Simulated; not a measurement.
# Tl4N8C4, PBE: a self-consistent calculation at fixed positions

Program: an electronic-structure code (development build), plane waves with its own PAW datasets. The cell is a known structure type with other elements put in, then strained and with its atoms displaced. It was generated, and needn't be a real material.

## Input

Lengths are in Å, energies in eV and positions fractional. Keys for the starting density, mixing and convergence are left out.

```yaml
crystal:
  lattice:
    - [6.872154, 0.133664, 0.048968]
    - [0.118028, 5.963884, 0.079278]
    - [-1.060381, 0.06769, 6.53442]
  atoms:
    - { symbol: Tl, position: [0.209428, 0.04948, 0.315407] }
    - { symbol: Tl, position: [0.809105, 0.553332, 0.174268] }
    - { symbol: Tl, position: [0.820678, 0.937217, 0.673873] }
    - { symbol: Tl, position: [0.185661, 0.444091, 0.819034] }
    - { symbol: "N", position: [0.25321, 0.927961, 0.935866] }
    - { symbol: "N", position: [0.770271, 0.419641, 0.575696] }
    - { symbol: "N", position: [0.757087, 0.068986, 0.061445] }
    - { symbol: "N", position: [0.238522, 0.569206, 0.437363] }
    - { symbol: "N", position: [0.513585, 0.737922, 0.849805] }
    - { symbol: "N", position: [0.494472, 0.227819, 0.634011] }
    - { symbol: "N", position: [0.478873, 0.258817, 0.136487] }
    - { symbol: "N", position: [0.513909, 0.747439, 0.348654] }
    - { symbol: C, position: [0.436674, 0.915255, 0.94609] }
    - { symbol: C, position: [0.573062, 0.41604, 0.558174] }
    - { symbol: C, position: [0.575016, 0.101481, 0.061755] }
    - { symbol: C, position: [0.43825, 0.584691, 0.445974] }
kpoints:
  mp_grid: { grid: [3, 3, 3], shift: [0.0, 0.5, 0.0] }
magnetization:
  spin_polarized: false
scf:
  occupations: { method: fermi_dirac }
  lower_state_search: "off"
hamiltonian:
  pseudopotentials: { kind: paw }
  xc: pbe
basis:
  ecutwfc: 420
```

## Result

- Free energy: -49836.9082 eV per cell, -3114.8068 eV per atom (its zero depends on the PAW datasets)
- Energy extrapolated to zero smearing: -49836.7436 eV per cell
- Valence electrons: 108
- k-points at the start of the run: 14
- Spin: not polarised

Electrons near each atom are the smooth valence density's integral over a sphere (radii in Å: Tl 1.40, N 1.02, C 1.06). The spheres may overlap, only waves up to 11 Å⁻¹ are summed, and the values aren't ionic charges.

| Atom | Electrons |
|---|---|
| Tl 1 | 11.10 |
| Tl 2 | 11.08 |
| Tl 3 | 11.09 |
| Tl 4 | 11.09 |
| N 5 | 5.07 |
| N 6 | 4.88 |
| N 7 | 5.05 |
| N 8 | 4.83 |
| N 9 | 4.81 |
| N 10 | 4.81 |
| N 11 | 5.03 |
| N 12 | 4.95 |
| C 13 | 5.04 |
| C 14 | 4.98 |
| C 15 | 5.29 |
| C 16 | 5.07 |

Long-wave Fourier components of the smooth valence density, as its integral over the cell times exp(-iG·r), in electrons:

| h k l | d, Å | Re | Im |
|---|---|---|---|
| 1 0 0 | 6.787 | -14.1 | -0.13 |
| 0 0 1 | 6.540 | 0.28 | 0.14 |
| 0 1 0 | 5.959 | -0.24 | 0.22 |
| 1 0 -1 | 5.119 | 0.61 | -1.97 |
| 1 1 0 | 4.576 | -4.59 | -0.34 |
| 0 1 1 | 4.464 | 7.05 | -0.98 |
| 1 -1 0 | 4.385 | 2.20 | -1.38 |
| 1 0 1 | 4.384 | -1.07 | 1.91 |
| 0 1 -1 | 4.348 | 7.25 | 0.04 |
| 1 1 -1 | 3.905 | 8.05 | -1.14 |
| 1 -1 -1 | 3.861 | 9.00 | -0.41 |
| 1 1 1 | 3.611 | -29.5 | -0.24 |
| 1 -1 1 | 3.457 | -28.7 | 0.01 |
| 2 0 0 | 3.393 | -16.3 | 2.24 |

This state isn't known to be the ground state.
